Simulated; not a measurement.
# Yb2In2, PBE: a self-consistent calculation at fixed positions

Program: an electronic-structure code (development build), plane waves with its own PAW datasets. The cell matches entry 1538827 of the Crystallography Open Database, at 0.974 times its volume per atom.

## Input

Lengths are in Å, energies in eV and positions fractional. Keys for the starting density, mixing and convergence are left out.

```yaml
crystal:
  lattice:
    - [7.54934543, 0.0, 0.0]
    - [0.0, 3.77467272, 0.0]
    - [0.0, 0.0, 3.77467272]
  atoms:
    - { symbol: Yb, position: [0.25, 0.5, 0.5], spin: 1.0 }
    - { symbol: Yb, position: [0.75, 0.5, 0.5], spin: -1.0 }
    - { symbol: In, position: [0.0, 0.0, 0.0] }
    - { symbol: In, position: [0.5, 0.0, 0.0] }
kpoints:
  mp_grid: { grid: [3, 5, 5], shift: [0.0, 0.0, 0.0] }
magnetization:
  spin_polarized: true
scf:
  occupations: { method: cold, width: 0.0766 }
hamiltonian:
  pseudopotentials: { kind: paw }
  xc: pbe
basis:
  ecutwfc: 420
```

## Result

- Free energy: -38787.5104 eV per cell, -9696.8776 eV per atom (its zero depends on the PAW datasets)
- Energy extrapolated to zero smearing: -38787.5098 eV per cell
- Valence electrons: 74
- k-points at the start of the run: 12
- Spin: collinear, with every site's spin moment under 0.01 μB

Electrons near each atom are the smooth valence density's integral over a sphere (radii in Å: Yb 1.40, In 1.40). The spheres may overlap, only waves up to 11 Å⁻¹ are summed, and the values aren't ionic charges.

| Atom | Electrons |
|---|---|
| Yb 1 | 22.04 |
| Yb 2 | 22.04 |
| In 3 | 11.51 |
| In 4 | 11.51 |

Long-wave Fourier components of the smooth valence density, as its integral over the cell times exp(-iG·r), in electrons:

| h k l | d, Å | Re | Im |
|---|---|---|---|
| 0 0 1 | 3.775 | -18.9 | 0.00 |
| 0 1 0 | 3.775 | -18.9 | 0.00 |
| 2 0 0 | 3.775 | -18.8 | 0.00 |
| 0 1 1 | 2.669 | 44.0 | 0.00 |
| 0 1 -1 | 2.669 | 44.0 | 0.00 |
| 2 0 1 | 2.669 | 44.0 | 0.00 |
| 2 0 -1 | 2.669 | 44.0 | 0.00 |
| 2 1 0 | 2.669 | 44.0 | 0.00 |
| 2 -1 0 | 2.669 | 44.0 | 0.00 |
| 2 1 1 | 2.179 | -15.6 | 0.00 |
| 2 1 -1 | 2.179 | -15.6 | 0.00 |
| 2 -1 1 | 2.179 | -15.6 | 0.00 |
| 2 -1 -1 | 2.179 | -15.6 | 0.00 |
| 0 0 2 | 1.887 | 31.1 | 0.00 |

This state isn't known to be the ground state.
